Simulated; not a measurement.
# C8Sc6Rh2, r2SCAN: a self-consistent calculation at fixed positions

Program: an electronic-structure code (development build), plane waves with its own PAW datasets. The cell is a known structure type with other elements put in, at an estimated volume. It was generated, and needn't be a real material.

## Input

Lengths are in Å, energies in eV and positions fractional. Keys for the starting density, mixing and convergence are left out.

```yaml
crystal:
  lattice:
    - [5.663089, 0.0, 0.0]
    - [2.831545, -6.189895, 0.0]
    - [1.499046, 0.0, -5.460872]
  atoms:
    - { symbol: C, position: [0.2901, 0.2582, 0.9187] }
    - { symbol: C, position: [0.4517, 0.2582, 0.0813] }
    - { symbol: C, position: [0.7099, 0.7418, 0.0813] }
    - { symbol: C, position: [0.5483, 0.7418, 0.9187] }
    - { symbol: C, position: [0.0466, 0.7438, 0.4184] }
    - { symbol: C, position: [0.2096, 0.7438, 0.5816] }
    - { symbol: C, position: [0.9534, 0.2562, 0.5816] }
    - { symbol: C, position: [0.7904, 0.2562, 0.4184] }
    - { symbol: Sc, position: [0.18953, 0.62094, 0.0] }
    - { symbol: Sc, position: [0.81047, 0.37906, 0.0] }
    - { symbol: Sc, position: [0.30846, 0.38308, 0.5] }
    - { symbol: Sc, position: [0.69154, 0.61692, 0.5] }
    - { symbol: Sc, position: [0.761, 0.0, 0.7621] }
    - { symbol: Sc, position: [0.239, 0.0, 0.2379] }
    - { symbol: Rh, position: [0.27099, 0.0, 0.72876] }
    - { symbol: Rh, position: [0.72901, 0.0, 0.27124] }
kpoints:
  mp_grid: { grid: [4, 3, 4], shift: [0.0, 0.5, 0.5] }
magnetization:
  spin_polarized: false
scf:
  occupations: { method: fermi_dirac }
  lower_state_search: "off"
hamiltonian:
  pseudopotentials: { kind: paw }
  xc: r2scan
basis:
  ecutwfc: 500
```

## Result

- Free energy: -27697.3514 eV per cell, -1731.0845 eV per atom (its zero depends on the PAW datasets)
- Energy extrapolated to zero smearing: -27697.2906 eV per cell
- Valence electrons: 132
- k-points at the start of the run: 24
- Spin: not polarised

Electrons near each atom are the smooth valence density's integral over a sphere (radii in Å: C 1.06, Sc 1.40, Rh 1.40). The spheres may overlap, only waves up to 11 Å⁻¹ are summed, and the values aren't ionic charges.

| Atom | Electrons |
|---|---|
| C 1 | 4.08 |
| C 2 | 4.08 |
| C 3 | 4.08 |
| C 4 | 4.08 |
| C 5 | 4.07 |
| C 6 | 4.07 |
| C 7 | 4.07 |
| C 8 | 4.07 |
| Sc 9 | 9.74 |
| Sc 10 | 9.74 |
| Sc 11 | 9.76 |
| Sc 12 | 9.76 |
| Sc 13 | 9.79 |
| Sc 14 | 9.79 |
| Rh 15 | 16.58 |
| Rh 16 | 16.58 |

Long-wave Fourier components of the smooth valence density, as its integral over the cell times exp(-iG·r), in electrons:

| h k l | d, Å | Re | Im |
|---|---|---|---|
| 0 1 0 | 6.190 | 20.2 | 0.00 |
| 0 0 1 | 5.461 | -2.52 | 0.00 |
| 1 0 0 | 4.997 | -2.30 | 0.00 |
| 1 1 0 | 4.997 | -2.30 | 0.00 |
| 1 0 1 | 4.232 | 13.8 | 0.00 |
| 1 1 1 | 4.232 | 13.8 | 0.00 |
| 0 1 1 | 4.095 | -2.16 | 0.00 |
| 0 1 -1 | 4.095 | -2.16 | 0.00 |
| 1 0 -1 | 3.309 | -12.9 | 0.00 |
| 1 1 -1 | 3.309 | -12.9 | 0.00 |
| 1 2 0 | 3.292 | -2.19 | 0.00 |
| 1 -1 0 | 3.292 | -2.19 | 0.00 |
| 0 2 0 | 3.095 | 17.6 | 0.00 |
| 1 2 1 | 3.042 | -6.54 | 0.00 |

This state isn't known to be the ground state.
